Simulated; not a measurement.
# Ba2As2F2Zn2, r2SCAN: a self-consistent calculation at fixed positions

Program: an electronic-structure code (development build), plane waves with its own PAW datasets. The cell is a crystal's, with a point defect. It was generated, and needn't be a real material.

## Input

Lengths are in Å, energies in eV and positions fractional. Keys for the starting density, mixing and convergence are left out.

```yaml
crystal:
  lattice:
    - [4.344367, 0.017213, 0.017771]
    - [0.017213, 4.321684, -0.013895]
    - [0.039155, -0.030615, 9.532823]
  atoms:
    - { symbol: Ba, position: [0.765342, 0.790364, 0.358372] }
    - { symbol: Ba, position: [0.265463, 0.241644, 0.657259] }
    - { symbol: As, position: [0.24916, 0.745364, 0.503478] }
    - { symbol: F, position: [0.778913, 0.277234, 0.486666] }
    - { symbol: Zn, position: [0.261093, 0.751681, 0.992465] }
    - { symbol: Zn, position: [0.7784, 0.225538, 0.993111] }
    - { symbol: As, position: [0.257101, 0.248446, 0.183701] }
    - { symbol: F, position: [0.792775, 0.741329, 0.833147] }
kpoints:
  mp_grid: { grid: [4, 4, 2], shift: [0.0, 0.0, 0.0] }
magnetization:
  spin_polarized: false
scf:
  occupations: { method: fermi_dirac }
  lower_state_search: "off"
hamiltonian:
  pseudopotentials: { kind: paw }
  xc: r2scan
basis:
  ecutwfc: 500
```

## Result

- Free energy: -29929.7216 eV per cell, -3741.2152 eV per atom (its zero depends on the PAW datasets)
- Energy extrapolated to zero smearing: -29929.6561 eV per cell
- Valence electrons: 88
- k-points at the start of the run: 20
- Spin: not polarised

Electrons near each atom are the smooth valence density's integral over a sphere (radii in Å: Ba 1.40, As 1.40, F 0.96, Zn 1.40). The spheres may overlap, only waves up to 11 Å⁻¹ are summed, and the values aren't ionic charges.

| Atom | Electrons |
|---|---|
| Ba 1 | 7.65 |
| Ba 2 | 7.55 |
| As 3 | 14.61 |
| F 4 | 6.75 |
| Zn 5 | 10.86 |
| Zn 6 | 10.88 |
| As 7 | 13.81 |
| F 8 | 6.62 |

Long-wave Fourier components of the smooth valence density, as the integral over the cell of the density times exp(-iG·r), in electrons:

| h k l | d, Å | Re | Im |
|---|---|---|---|
| 0 0 1 | 9.532 | 0.42 | -5.91 |
| 0 0 2 | 4.766 | 24.0 | -1.09 |
| 1 0 0 | 4.344 | 3.39 | -12.4 |
| 0 1 0 | 4.322 | 1.71 | 0.31 |
| 1 0 1 | 3.965 | -6.32 | 4.57 |
| 0 1 -1 | 3.946 | 10.6 | -6.75 |
| 1 0 -1 | 3.941 | 7.19 | 2.45 |
| 0 1 1 | 3.926 | -6.90 | -8.84 |
| 1 0 2 | 3.224 | -19.6 | 2.35 |
| 0 1 -2 | 3.212 | 18.5 | 9.51 |
| 1 0 -2 | 3.198 | 22.7 | -2.85 |
| 0 1 2 | 3.191 | -18.5 | 10.3 |
| 0 0 3 | 3.178 | -7.27 | 3.73 |
| 1 1 0 | 3.076 | 9.89 | 0.44 |

This state isn't known to be the ground state.
